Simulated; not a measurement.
# Ba3MgNb2O9, a composed functional: a self-consistent calculation at fixed positions

Program: an electronic-structure code (development build), plane waves with its own PAW datasets. The cell matches entry 4000398 of the Crystallography Open Database, at 0.998 times its volume per atom.

## Input

Lengths are in Å, energies in eV and positions fractional. Keys for the starting density, mixing and convergence are left out.

```yaml
crystal:
  lattice:
    - [5.77166, 0.0, 0.0]
    - [-2.88583, 4.998407, 0.0]
    - [0.0, 0.0, 7.082981]
  atoms:
    - { symbol: Ba, position: [0.33333, 0.66667, 0.66814] }
    - { symbol: Ba, position: [0.66667, 0.33333, 0.33186] }
    - { symbol: Ba, position: [0.0, 0.0, 0.0] }
    - { symbol: Mg, position: [0.0, 0.0, 0.5] }
    - { symbol: Nb, position: [0.33333, 0.66667, 0.17921] }
    - { symbol: Nb, position: [0.66667, 0.33333, 0.82079] }
    - { symbol: O, position: [0.5, 0.0, 0.0] }
    - { symbol: O, position: [0.0, 0.5, 0.0] }
    - { symbol: O, position: [0.5, 0.5, 0.0] }
    - { symbol: O, position: [0.17061, 0.34122, 0.3257] }
    - { symbol: O, position: [0.65878, 0.82939, 0.3257] }
    - { symbol: O, position: [0.17061, 0.82939, 0.3257] }
    - { symbol: O, position: [0.34122, 0.17061, 0.6743] }
    - { symbol: O, position: [0.82939, 0.65878, 0.6743] }
    - { symbol: O, position: [0.82939, 0.17061, 0.6743] }
kpoints:
  mp_grid: { grid: [4, 4, 3], shift: [0.0, 0.0, 0.0] }
magnetization:
  spin_polarized: false
scf:
  occupations: { method: fermi_dirac }
  lower_state_search: "off"
hamiltonian:
  pseudopotentials: { kind: paw }
  xc: { exchange: b88, correlation: pbe }
basis:
  ecutwfc: 420
```

## Result

- Free energy: -34119.4365 eV per cell, -2274.6291 eV per atom (its zero depends on the PAW datasets)
- Energy extrapolated to zero smearing: -34119.4365 eV per cell
- Valence electrons: 120
- k-points at the start of the run: 9
- Spin: not polarised

Electrons near each atom are the smooth valence density's integral over a sphere (radii in Å: Ba 1.40, Mg 1.40, Nb 1.40, O 0.95). The spheres may overlap, only waves up to 11 Å⁻¹ are summed, and the values aren't ionic charges.

| Atom | Electrons |
|---|---|
| Ba 1 | 7.41 |
| Ba 2 | 7.41 |
| Ba 3 | 7.41 |
| Mg 4 | 9.56 |
| Nb 5 | 12.06 |
| Nb 6 | 12.06 |
| O 7 | 5.72 |
| O 8 | 5.72 |
| O 9 | 5.72 |
| O 10 | 5.73 |
| O 11 | 5.73 |
| O 12 | 5.73 |
| O 13 | 5.73 |
| O 14 | 5.73 |
| O 15 | 5.73 |

Long-wave Fourier components of the smooth valence density, as its integral over the cell times exp(-iG·r), in electrons:

| h k l | d, Å | Re | Im |
|---|---|---|---|
| 0 0 1 | 7.083 | 2.06 | 0.00 |
| 0 1 0 | 4.998 | -2.20 | 0.00 |
| 1 0 0 | 4.998 | -2.20 | 0.00 |
| 1 -1 0 | 4.998 | -2.20 | 0.00 |
| 0 1 1 | 4.084 | 3.08 | 0.00 |
| 0 1 -1 | 4.084 | -24.9 | 0.00 |
| 1 0 1 | 4.084 | -24.9 | 0.00 |
| 1 0 -1 | 4.084 | 3.08 | 0.00 |
| 1 -1 1 | 4.084 | 3.08 | 0.00 |
| 1 -1 -1 | 4.084 | -24.9 | 0.00 |
| 0 0 2 | 3.542 | -4.81 | 0.00 |
| 0 1 2 | 2.890 | 16.0 | 0.00 |
| 0 1 -2 | 2.890 | 2.66 | 0.00 |
| 1 0 2 | 2.890 | 2.66 | 0.00 |

This state isn't known to be the ground state.
